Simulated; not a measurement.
# Pd4Si4Ba2, r2SCAN: a self-consistent calculation at fixed positions

Program: an electronic-structure code (development build), plane waves with its own PAW datasets. The cell is a known structure type with other elements put in, then strained and with its atoms displaced. It was generated, and needn't be a real material.

## Input

Lengths are in Å, energies in eV and positions fractional. Keys for the starting density, mixing and convergence are left out.

```yaml
crystal:
  lattice:
    - [3.487452, 2.804695, -0.128404]
    - [3.492946, -2.811371, 0.022599]
    - [0.184426, 0.319786, -11.83996]
  atoms:
    - { symbol: Pd, position: [0.215951, 0.216486, 0.992263] }
    - { symbol: Pd, position: [0.810063, 0.742271, 0.497652] }
    - { symbol: Pd, position: [0.800544, 0.771321, 0.993707] }
    - { symbol: Pd, position: [0.190457, 0.184425, 0.496058] }
    - { symbol: Si, position: [0.301602, 0.727873, 0.412552] }
    - { symbol: Si, position: [0.723918, 0.297147, 0.935635] }
    - { symbol: Si, position: [0.669862, 0.31306, 0.577001] }
    - { symbol: Si, position: [0.316642, 0.665215, 0.071974] }
    - { symbol: Ba, position: [0.201343, 0.772634, 0.730585] }
    - { symbol: Ba, position: [0.807746, 0.199554, 0.243322] }
kpoints:
  mp_grid: { grid: [4, 4, 2], shift: [0.5, 0.0, 0.5] }
magnetization:
  spin_polarized: false
scf:
  occupations: { method: fermi_dirac, width: 0.1091 }
  lower_state_search: "off"
hamiltonian:
  pseudopotentials: { kind: paw }
  xc: r2scan
basis:
  ecutwfc: 500
```

## Result

- Free energy: -42434.5659 eV per cell, -4243.4566 eV per atom (its zero depends on the PAW datasets)
- Energy extrapolated to zero smearing: -42434.4897 eV per cell
- Valence electrons: 108
- k-points at the start of the run: 16
- Spin: not polarised

Electrons near each atom are the smooth valence density's integral over a sphere (radii in Å: Pd 1.40, Si 1.40, Ba 1.40). The spheres may overlap, only waves up to 11 Å⁻¹ are summed, and the values aren't ionic charges.

| Atom | Electrons |
|---|---|
| Pd 1 | 17.61 |
| Pd 2 | 17.56 |
| Pd 3 | 17.59 |
| Pd 4 | 17.58 |
| Si 5 | 3.55 |
| Si 6 | 3.69 |
| Si 7 | 3.43 |
| Si 8 | 3.45 |
| Ba 9 | 7.35 |
| Ba 10 | 7.34 |

Long-wave Fourier components of the smooth valence density, as its integral over the cell times exp(-iG·r), in electrons:

| h k l | d, Å | Re | Im |
|---|---|---|---|
| 0 0 1 | 11.823 | -0.47 | 0.42 |
| 0 0 2 | 5.912 | 56.4 | 1.73 |
| 0 1 0 | 4.379 | 9.71 | 1.56 |
| 1 0 0 | 4.365 | 19.0 | -0.53 |
| 1 0 1 | 4.179 | 3.89 | 0.65 |
| 0 1 -1 | 4.137 | 6.08 | -1.29 |
| 0 1 1 | 4.076 | -7.40 | -2.92 |
| 1 0 -1 | 4.016 | -9.06 | 0.76 |
| 0 0 3 | 3.941 | 1.98 | 2.24 |
| 1 0 2 | 3.619 | 12.5 | 1.01 |
| 0 1 -2 | 3.558 | 5.18 | -0.10 |
| 1 1 0 | 3.489 | -30.0 | -4.35 |
| 0 1 2 | 3.481 | 6.59 | 1.89 |
| 1 0 -2 | 3.413 | 12.3 | -1.09 |

This state isn't known to be the ground state.
